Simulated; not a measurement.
# TeCd, LDA with spin-orbit coupling: a self-consistent calculation at fixed positions

Program: an electronic-structure code (development build), plane waves with its own PAW datasets. The cell is a known structure type with other elements put in, then strained and with its atoms displaced. It was generated, and needn't be a real material.

## Input

Lengths are in Å, energies in eV and positions fractional. Keys for the starting density, mixing and convergence are left out.

```yaml
crystal:
  lattice:
    - [0.005232, 3.220414, 3.224866]
    - [3.235568, -0.016043, 3.246141]
    - [3.236451, 3.242572, -0.016926]
  atoms:
    - { symbol: Te, position: [0.271298, 0.235705, 0.276199] }
    - { symbol: Cd, position: [0.027751, 0.974024, 0.00282] }
kpoints:
  mp_grid: { grid: [5, 5, 5], shift: [0.0, 0.0, 0.5] }
magnetization:
  noncollinear: true
  spin_orbit: true
scf:
  occupations: { method: fermi_dirac }
hamiltonian:
  pseudopotentials: { kind: paw_fr }
  xc: lda
basis:
  ecutwfc: 420
```

## Result

- Free energy: -14950.9895 eV per cell, -7475.4947 eV per atom (its zero depends on the PAW datasets)
- Energy extrapolated to zero smearing: -14950.9894 eV per cell
- Valence electrons: 36
- k-points at the start of the run: 63
- Spin: spinor wavefunctions, with every site's spin moment under 0.01 μB

Electrons near each atom are the smooth valence density's integral over a sphere (radii in Å: Te 1.40, Cd 1.40). The spheres may overlap, only waves up to 11 Å⁻¹ are summed, and the values aren't ionic charges.

| Atom | Electrons |
|---|---|
| Te 1 | 14.19 |
| Cd 2 | 18.77 |

Long-wave Fourier components of the smooth valence density, as its integral over the cell times exp(-iG·r), in electrons:

| h k l | d, Å | Re | Im |
|---|---|---|---|
| 0 0 1 | 3.755 | 13.4 | -11.3 |
| 0 1 0 | 3.754 | 16.0 | -8.63 |
| 1 1 1 | 3.729 | 17.5 | 10.4 |
| 1 0 0 | 3.721 | 13.5 | -13.6 |
| 1 1 0 | 3.244 | 4.09 | 0.28 |
| 1 0 1 | 3.239 | 4.27 | 0.26 |
| 0 1 1 | 3.233 | 3.96 | 2.79 |
| 0 1 -1 | 2.306 | 17.6 | 3.74 |
| 1 2 1 | 2.292 | 17.7 | 0.61 |
| 1 1 2 | 2.291 | 17.4 | -3.07 |
| 1 0 -1 | 2.288 | 17.7 | -1.47 |
| 1 -1 0 | 2.286 | 17.0 | -5.13 |
| 2 1 1 | 2.279 | 17.1 | -4.52 |
| 1 2 0 | 1.962 | 8.61 | 7.15 |

This state isn't known to be the ground state.
